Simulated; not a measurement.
# SnMnNi2, PBEsol +U with spin-orbit coupling: a self-consistent calculation at fixed positions

Program: an electronic-structure code (development build), plane waves with its own PAW datasets. The cell is a known structure type with other elements put in, at an estimated volume. It was generated, and needn't be a real material.

## Input

Lengths are in Å, energies in eV and positions fractional. Keys for the starting density, mixing and convergence are left out.

```yaml
crystal:
  lattice:
    - [0.0, 2.975813, 2.975813]
    - [2.975813, 0.0, 2.975813]
    - [2.975813, 2.975813, 0.0]
  atoms:
    - { symbol: Sn, position: [0.5, 0.5, 0.5] }
    - { symbol: Mn, position: [0.0, 0.0, 0.0] }
    - { symbol: Ni, position: [0.25, 0.25, 0.25] }
    - { symbol: Ni, position: [0.75, 0.75, 0.75] }
kpoints:
  mp_grid: { grid: [5, 5, 5], shift: [0.0, 0.0, 0.0] }
magnetization:
  noncollinear: true
  spin_orbit: true
scf:
  occupations: { method: cold, width: 0.2772 }
hamiltonian:
  pseudopotentials: { kind: paw_fr }
  xc: pbesol
  hubbard:
    projectors: all-electron-ortho-atomic
    sites: [{ species: Ni, l: d, u: 6.78, j: 0.65 }]
basis:
  ecutwfc: 420
```

## Result

- Free energy: -21425.4217 eV per cell, -5356.3554 eV per atom (its zero depends on the PAW datasets)
- Energy extrapolated to zero smearing: -21425.3945 eV per cell
- Valence electrons: 65
- k-points at the start of the run: 10
- Spin: spinor wavefunctions, with every site's spin moment under 0.01 μB

Electrons near each atom are the smooth valence density's integral over a sphere (radii in Å: Sn 1.40, Mn 1.40, Ni 1.38). The spheres may overlap, only waves up to 11 Å⁻¹ are summed, and the values aren't ionic charges.

| Atom | Electrons |
|---|---|
| Sn 1 | 12.62 |
| Mn 2 | 14.57 |
| Ni 3 | 18.05 |
| Ni 4 | 18.05 |

Eigenvalues of the Hubbard occupation matrices (spin and orbital together):

- Ni 3 3d: 0.88 0.88 0.88 0.88 0.88 0.88 0.96 0.96 0.96 0.96
- Ni 4 3d: 0.88 0.88 0.88 0.88 0.88 0.88 0.96 0.96 0.96 0.96

Long-wave Fourier components of the smooth valence density, as its integral over the cell times exp(-iG·r), in electrons:

| h k l | d, Å | Re | Im |
|---|---|---|---|
| 0 1 0 | 3.436 | 2.15 | 0.00 |
| 1 0 0 | 3.436 | 2.15 | 0.00 |
| 1 1 1 | 3.436 | 2.15 | 0.00 |
| 0 0 1 | 3.436 | 2.15 | 0.00 |
| 0 1 1 | 2.976 | -8.95 | 0.00 |
| 1 0 1 | 2.976 | -8.95 | 0.00 |
| 1 1 0 | 2.976 | -8.95 | 0.00 |
| 0 1 -1 | 2.104 | 35.4 | 0.00 |
| 1 0 -1 | 2.104 | 35.4 | 0.00 |
| 1 1 2 | 2.104 | 35.4 | 0.00 |
| 1 2 1 | 2.104 | 35.4 | 0.00 |
| 1 -1 0 | 2.104 | 35.4 | 0.00 |
| 2 1 1 | 2.104 | 35.4 | 0.00 |
| 0 2 1 | 1.794 | 2.16 | 0.00 |

A later search on this cell and these settings reached a lower state, so the state above isn't the ground state.
